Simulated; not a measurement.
# ZrAlPd, PBE with spin-orbit coupling: a self-consistent calculation at fixed positions

Program: an electronic-structure code (development build), plane waves with its own PAW datasets. The cell is a known structure type with other elements put in, at an estimated volume. It was generated, and needn't be a real material.

## Input

Lengths are in Å, energies in eV and positions fractional. Keys for the starting density, mixing and convergence are left out.

```yaml
crystal:
  lattice:
    - [0.0, 2.9749907, 2.9749907]
    - [2.9749907, 0.0, 2.9749907]
    - [2.9749907, 2.9749907, 0.0]
  atoms:
    - { symbol: Zr, position: [0.0, 0.0, 0.0] }
    - { symbol: Al, position: [0.25, 0.25, 0.25] }
    - { symbol: Pd, position: [0.5, 0.5, 0.5], spin: 1, spin_axis: [0.70711, 0.70711, 0.0] }
kpoints:
  mp_grid: { grid: [5, 5, 5], shift: [0.0, 0.0, 0.0] }
magnetization:
  noncollinear: true
  spin_orbit: true
scf:
  occupations: { method: fermi_dirac }
hamiltonian:
  pseudopotentials: { kind: paw_fr }
  xc: pbe
basis:
  ecutwfc: 420
```

## Result

- Free energy: -11697.2682 eV per cell, -3899.0894 eV per atom (its zero depends on the PAW datasets)
- Energy extrapolated to zero smearing: -11697.2321 eV per cell
- Valence electrons: 33
- k-points at the start of the run: 45
- Spin: spinor wavefunctions, with every site's spin moment under 0.01 μB

Electrons near each atom are the smooth valence density's integral over a sphere (radii in Å: Zr 1.40, Al 1.40, Pd 1.40). The spheres may overlap, only waves up to 11 Å⁻¹ are summed, and the values aren't ionic charges.

| Atom | Electrons |
|---|---|
| Zr 1 | 10.17 |
| Al 2 | 2.78 |
| Pd 3 | 17.49 |

Long-wave Fourier components of the smooth valence density, as the integral over the cell of the density times exp(-iG·r), in electrons:

| h k l | d, Å | Re | Im |
|---|---|---|---|
| 0 1 0 | 3.435 | -6.01 | -0.83 |
| 1 0 0 | 3.435 | -6.01 | -0.83 |
| 1 1 1 | 3.435 | -6.01 | 0.83 |
| 0 0 1 | 3.435 | -6.01 | -0.83 |
| 0 1 1 | 2.975 | 16.8 | 0.00 |
| 1 0 1 | 2.975 | 16.8 | 0.00 |
| 1 1 0 | 2.975 | 16.8 | 0.00 |
| 0 1 -1 | 2.104 | 11.3 | 0.00 |
| 1 0 -1 | 2.104 | 11.3 | 0.00 |
| 1 1 2 | 2.104 | 11.3 | 0.00 |
| 1 2 1 | 2.104 | 11.3 | 0.00 |
| 1 -1 0 | 2.104 | 11.3 | 0.00 |
| 2 1 1 | 2.104 | 11.3 | 0.00 |
| 0 1 2 | 1.794 | -3.58 | -0.21 |

This state isn't known to be the ground state.
